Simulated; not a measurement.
# B4Ir4Ca2, PBEsol: a self-consistent calculation at fixed positions

Program: an electronic-structure code (development build), plane waves with its own PAW datasets. The cell is a slab in vacuum. It was generated, and needn't be a real material.

## Input

Lengths are in Å, energies in eV and positions fractional. Keys for the starting density, mixing and convergence are left out.

```yaml
crystal:
  lattice:
    - [6.01301, 0.0, 0.0]
    - [-1.54044, 5.184456, 0.0]
    - [0.0, 0.0, 20.57806232]
  atoms:
    - { symbol: B, position: [0.929263, 0.731258, 0.43748759] }
    - { symbol: B, position: [0.679313, 0.733483, 0.57393801] }
    - { symbol: B, position: [0.450944, 0.89497, 0.41306124] }
    - { symbol: B, position: [0.325351, 0.354316, 0.48898532] }
    - { symbol: Ir, position: [0.40139, 0.409113, 0.58693876] }
    - { symbol: Ir, position: [0.194914, 0.059956, 0.42183875] }
    - { symbol: Ir, position: [0.582684, 0.663364, 0.47771496] }
    - { symbol: Ir, position: [0.197517, 0.559775, 0.41580902] }
    - { symbol: Ca, position: [0.808103, 0.250688, 0.4973405] }
    - { symbol: Ca, position: [0.205036, 0.863101, 0.56020599] }
kpoints:
  mp_grid: { grid: [3, 4, 1], shift: [0.5, 0.5, 0.0] }
magnetization:
  spin_polarized: false
scf:
  occupations: { method: fermi_dirac, width: 0.017 }
  lower_state_search: "off"
hamiltonian:
  pseudopotentials: { kind: paw }
  xc: pbesol
efield:
  axis: 3
  dipole_correction: true
basis:
  ecutwfc: 420
```

## Result

- Free energy: -51389.9369 eV per cell, -5138.9937 eV per atom (its zero depends on the PAW datasets)
- Energy extrapolated to zero smearing: -51389.9327 eV per cell
- Valence electrons: 100
- k-points at the start of the run: 6
- Spin: not polarised

Electrons near each atom are the smooth valence density's integral over a sphere (radii in Å: B 1.15, Ir 1.40, Ca 1.40). The spheres may overlap, only waves up to 11 Å⁻¹ are summed, and the values aren't ionic charges.

| Atom | Electrons |
|---|---|
| B 1 | 2.90 |
| B 2 | 2.71 |
| B 3 | 3.07 |
| B 4 | 3.43 |
| Ir 5 | 16.07 |
| Ir 6 | 16.29 |
| Ir 7 | 16.52 |
| Ir 8 | 16.30 |
| Ca 9 | 8.45 |
| Ca 10 | 8.43 |

Long-wave Fourier components of the smooth valence density, as the integral over the cell of the density times exp(-iG·r), in electrons:

| h k l | d, Å | Re | Im |
|---|---|---|---|
| 0 0 1 | 20.578 | -90.0 | -8.14 |
| 0 0 2 | 10.289 | 63.7 | 14.2 |
| 0 0 3 | 6.859 | -30.2 | -16.9 |
| 1 0 0 | 5.764 | -12.0 | -28.4 |
| 1 0 1 | 5.550 | 4.97 | 15.0 |
| 1 0 -1 | 5.550 | 17.2 | 31.5 |
| 0 1 0 | 5.184 | -14.1 | 6.60 |
| 0 0 4 | 5.144 | -0.14 | 16.2 |
| 1 0 2 | 5.029 | 1.01 | 3.83 |
| 1 0 -2 | 5.029 | -18.6 | -22.9 |
| 0 1 1 | 5.027 | 16.4 | -9.98 |
| 0 1 -1 | 5.027 | 8.68 | -2.76 |
| 0 1 2 | 4.630 | -14.8 | 11.3 |
| 0 1 -2 | 4.630 | -2.01 | 0.08 |

This state isn't known to be the ground state.
